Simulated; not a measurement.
# Gd2TlSe6, r2SCAN: a self-consistent calculation at fixed positions

Program: an electronic-structure code (development build), plane waves with its own PAW datasets. The cell is a known structure type with other elements put in, then strained and with its atoms displaced. It was generated, and needn't be a real material.

## Input

Lengths are in Å, energies in eV and positions fractional. Keys for the starting density, mixing and convergence are left out.

```yaml
crystal:
  lattice:
    - [0.002402, 5.558581, -0.004591]
    - [4.051074, 0.001747, 0.037938]
    - [1.925072, 2.789114, -10.718416]
  atoms:
    - { symbol: Gd, position: [0.322204, 0.826044, 0.359266] }
    - { symbol: Gd, position: [0.688856, 0.176036, 0.643856] }
    - { symbol: Tl, position: [0.994174, 0.984614, 0.001021] }
    - { symbol: Se, position: [0.228758, 0.219294, 0.550538] }
    - { symbol: Se, position: [0.783102, 0.759161, 0.455679] }
    - { symbol: Se, position: [0.630299, 0.383669, 0.21025] }
    - { symbol: Se, position: [0.159979, 0.390289, 0.206676] }
    - { symbol: Se, position: [0.373669, 0.606406, 0.789951] }
    - { symbol: Se, position: [0.85475, 0.598435, 0.794124] }
kpoints:
  mp_grid: { grid: [4, 5, 2], shift: [0.0, 0.0, 0.5] }
magnetization:
  spin_polarized: false
scf:
  occupations: { method: fermi_dirac }
  lower_state_search: standard
hamiltonian:
  pseudopotentials: { kind: paw }
  xc: r2scan
basis:
  ecutwfc: 500
```

## Result

- Free energy: -63013.5208 eV per cell, -7001.5023 eV per atom (its zero depends on the PAW datasets)
- Energy extrapolated to zero smearing: -63013.2949 eV per cell
- Valence electrons: 145
- k-points at the start of the run: 20
- Spin: not polarised

Electrons near each atom are the smooth valence density's integral over a sphere (radii in Å: Gd 1.40, Tl 1.40, Se 1.40). The spheres may overlap, only waves up to 11 Å⁻¹ are summed, and the values aren't ionic charges.

| Atom | Electrons |
|---|---|
| Gd 1 | 15.80 |
| Gd 2 | 15.80 |
| Tl 3 | 11.12 |
| Se 4 | 15.04 |
| Se 5 | 15.05 |
| Se 6 | 14.95 |
| Se 7 | 14.93 |
| Se 8 | 14.94 |
| Se 9 | 14.93 |

Long-wave Fourier components of the smooth valence density, as its integral over the cell times exp(-iG·r), in electrons:

| h k l | d, Å | Re | Im |
|---|---|---|---|
| 0 0 1 | 10.734 | -22.6 | 0.69 |
| 1 0 1 | 5.383 | -2.45 | 1.37 |
| 1 0 0 | 5.379 | -0.17 | 0.11 |
| 0 0 2 | 5.367 | -21.1 | -0.75 |
| 1 0 2 | 4.393 | 25.8 | 0.52 |
| 1 0 -1 | 4.386 | 25.3 | -0.85 |
| 0 1 0 | 3.994 | -15.8 | -0.33 |
| 0 1 1 | 3.967 | -17.2 | -0.48 |
| 0 0 3 | 3.578 | -19.5 | 0.25 |
| 0 1 -1 | 3.554 | -5.87 | 0.58 |
| 0 1 2 | 3.497 | -8.53 | 1.47 |
| 1 0 3 | 3.401 | 7.43 | -0.39 |
| 1 0 -2 | 3.395 | 10.2 | 0.69 |
| 1 1 1 | 3.275 | 12.2 | 2.41 |

This state isn't known to be the ground state.
